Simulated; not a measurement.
# Ho2Ge6, a composed functional: a self-consistent calculation at fixed positions

Program: an electronic-structure code (development build), plane waves with its own PAW datasets. The cell is a known structure type with other elements put in, at an estimated volume. It was generated, and needn't be a real material.

## Input

Lengths are in Å, energies in eV and positions fractional. Keys for the starting density, mixing and convergence are left out.

```yaml
crystal:
  lattice:
    - [4.06156067, 0.0, 0.0]
    - [2.03078034, -10.41013635, 0.0]
    - [0.0, 0.0, -3.93796581]
  atoms:
    - { symbol: Ho, position: [0.4161, 0.1678, 0.75] }
    - { symbol: Ho, position: [0.5839, 0.8322, 0.25] }
    - { symbol: Ge, position: [0.0375, 0.925, 0.75] }
    - { symbol: Ge, position: [0.9625, 0.075, 0.25] }
    - { symbol: Ge, position: [0.8044, 0.3912, 0.75] }
    - { symbol: Ge, position: [0.1956, 0.6088, 0.25] }
    - { symbol: Ge, position: [0.697, 0.606, 0.75] }
    - { symbol: Ge, position: [0.303, 0.394, 0.25] }
kpoints:
  mp_grid: { grid: [5, 2, 5], shift: [0.0, 0.0, 0.5] }
magnetization:
  spin_polarized: false
scf:
  occupations: { method: fermi_dirac }
  lower_state_search: "off"
hamiltonian:
  pseudopotentials: { kind: paw }
  xc: { exchange: rpbe, correlation: lda }
basis:
  ecutwfc: 420
```

## Result

- Free energy: -48831.8971 eV per cell, -6103.9871 eV per atom (its zero depends on the PAW datasets)
- Energy extrapolated to zero smearing: -48831.2309 eV per cell
- Valence electrons: 126
- k-points at the start of the run: 18
- Spin: not polarised

Electrons near each atom are the smooth valence density's integral over a sphere (radii in Å: Ho 1.40, Ge 1.40). The spheres may overlap, only waves up to 11 Å⁻¹ are summed, and the values aren't ionic charges.

| Atom | Electrons |
|---|---|
| Ho 1 | 18.98 |
| Ho 2 | 18.98 |
| Ge 3 | 13.11 |
| Ge 4 | 13.11 |
| Ge 5 | 13.04 |
| Ge 6 | 13.04 |
| Ge 7 | 13.01 |
| Ge 8 | 13.01 |

Long-wave Fourier components of the smooth valence density, as its integral over the cell times exp(-iG·r), in electrons:

| h k l | d, Å | Re | Im |
|---|---|---|---|
| 0 1 0 | 10.410 | 1.75 | 0.00 |
| 0 2 0 | 5.205 | 6.73 | 0.00 |
| 1 0 0 | 3.986 | -5.77 | 0.00 |
| 1 1 0 | 3.986 | -5.77 | 0.00 |
| 0 1 1 | 3.683 | 17.1 | 0.00 |
| 0 1 -1 | 3.683 | -17.1 | 0.00 |
| 1 2 0 | 3.505 | 16.1 | 0.00 |
| 1 -1 0 | 3.505 | 16.1 | 0.00 |
| 0 3 0 | 3.470 | -8.03 | 0.00 |
| 0 2 1 | 3.140 | 7.63 | 0.00 |
| 0 2 -1 | 3.140 | -7.63 | 0.00 |
| 1 3 0 | 2.908 | 30.4 | 0.00 |
| 1 -2 0 | 2.908 | 30.4 | 0.00 |
| 1 0 1 | 2.801 | -17.8 | 0.00 |

This state isn't known to be the ground state.
